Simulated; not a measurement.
# Pb3O8V2, r2SCAN: a self-consistent calculation at fixed positions

Program: an electronic-structure code (development build), plane waves with its own PAW datasets. The cell matches entry 1534194 of the Crystallography Open Database, at 0.973 times its volume per atom.

## Input

Lengths are in Å, energies in eV and positions fractional. Keys for the starting density, mixing and convergence are left out.

```yaml
crystal:
  lattice:
    - [7.58132465, 0.0, 0.0]
    - [5.26357, 5.45630412, 0.0]
    - [5.26357, 2.23587634, 4.9771545]
  atoms:
    - { symbol: Pb, position: [0.0, 0.0, 0.0] }
    - { symbol: O, position: [0.335, 0.335, 0.335] }
    - { symbol: O, position: [0.665, 0.665, 0.665] }
    - { symbol: O, position: [0.282, 0.282, 0.75] }
    - { symbol: O, position: [0.75, 0.282, 0.282] }
    - { symbol: O, position: [0.282, 0.75, 0.282] }
    - { symbol: O, position: [0.718, 0.718, 0.25] }
    - { symbol: O, position: [0.718, 0.25, 0.718] }
    - { symbol: O, position: [0.25, 0.718, 0.718] }
    - { symbol: Pb, position: [0.208, 0.208, 0.208] }
    - { symbol: Pb, position: [0.792, 0.792, 0.792] }
    - { symbol: V, position: [0.412, 0.412, 0.412] }
    - { symbol: V, position: [0.588, 0.588, 0.588] }
kpoints:
  mp_grid: { grid: [4, 4, 4], shift: [0.5, 0.5, 0.5] }
magnetization:
  spin_polarized: false
scf:
  occupations: { method: fermi_dirac }
  lower_state_search: "off"
hamiltonian:
  pseudopotentials: { kind: paw }
  xc: r2scan
basis:
  ecutwfc: 500
```

## Result

- Free energy: -46149.4157 eV per cell, -3549.9551 eV per atom (its zero depends on the PAW datasets)
- Energy extrapolated to zero smearing: -46149.4157 eV per cell
- Valence electrons: 116
- k-points at the start of the run: 10
- Spin: not polarised

Electrons near each atom are the smooth valence density's integral over a sphere (radii in Å: Pb 1.40, O 0.95, V 1.40). The spheres may overlap, only waves up to 11 Å⁻¹ are summed, and the values aren't ionic charges.

| Atom | Electrons |
|---|---|
| Pb 1 | 11.62 |
| O 2 | 5.86 |
| O 3 | 5.86 |
| O 4 | 5.73 |
| O 5 | 5.73 |
| O 6 | 5.73 |
| O 7 | 5.73 |
| O 8 | 5.73 |
| O 9 | 5.73 |
| Pb 10 | 11.65 |
| Pb 11 | 11.65 |
| V 12 | 15.76 |
| V 13 | 15.76 |

Long-wave Fourier components of the smooth valence density, as its integral over the cell times exp(-iG·r), in electrons:

| h k l | d, Å | Re | Im |
|---|---|---|---|
| 1 1 1 | 6.765 | -5.09 | 0.00 |
| 0 1 0 | 4.977 | -11.9 | 0.00 |
| 0 0 1 | 4.977 | -11.9 | 0.00 |
| 1 0 0 | 4.977 | -11.9 | 0.00 |
| 0 1 1 | 4.581 | 7.87 | 0.00 |
| 1 0 1 | 4.581 | 7.87 | 0.00 |
| 1 1 0 | 4.581 | 7.87 | 0.00 |
| 1 2 1 | 3.609 | -6.37 | 0.00 |
| 1 1 2 | 3.609 | -6.37 | 0.00 |
| 2 1 1 | 3.609 | -6.37 | 0.00 |
| 2 2 2 | 3.382 | -19.5 | 0.00 |
| 1 2 2 | 3.184 | 30.6 | 0.00 |
| 2 2 1 | 3.184 | 30.6 | 0.00 |
| 2 1 2 | 3.184 | 30.6 | 0.00 |

This state isn't known to be the ground state.
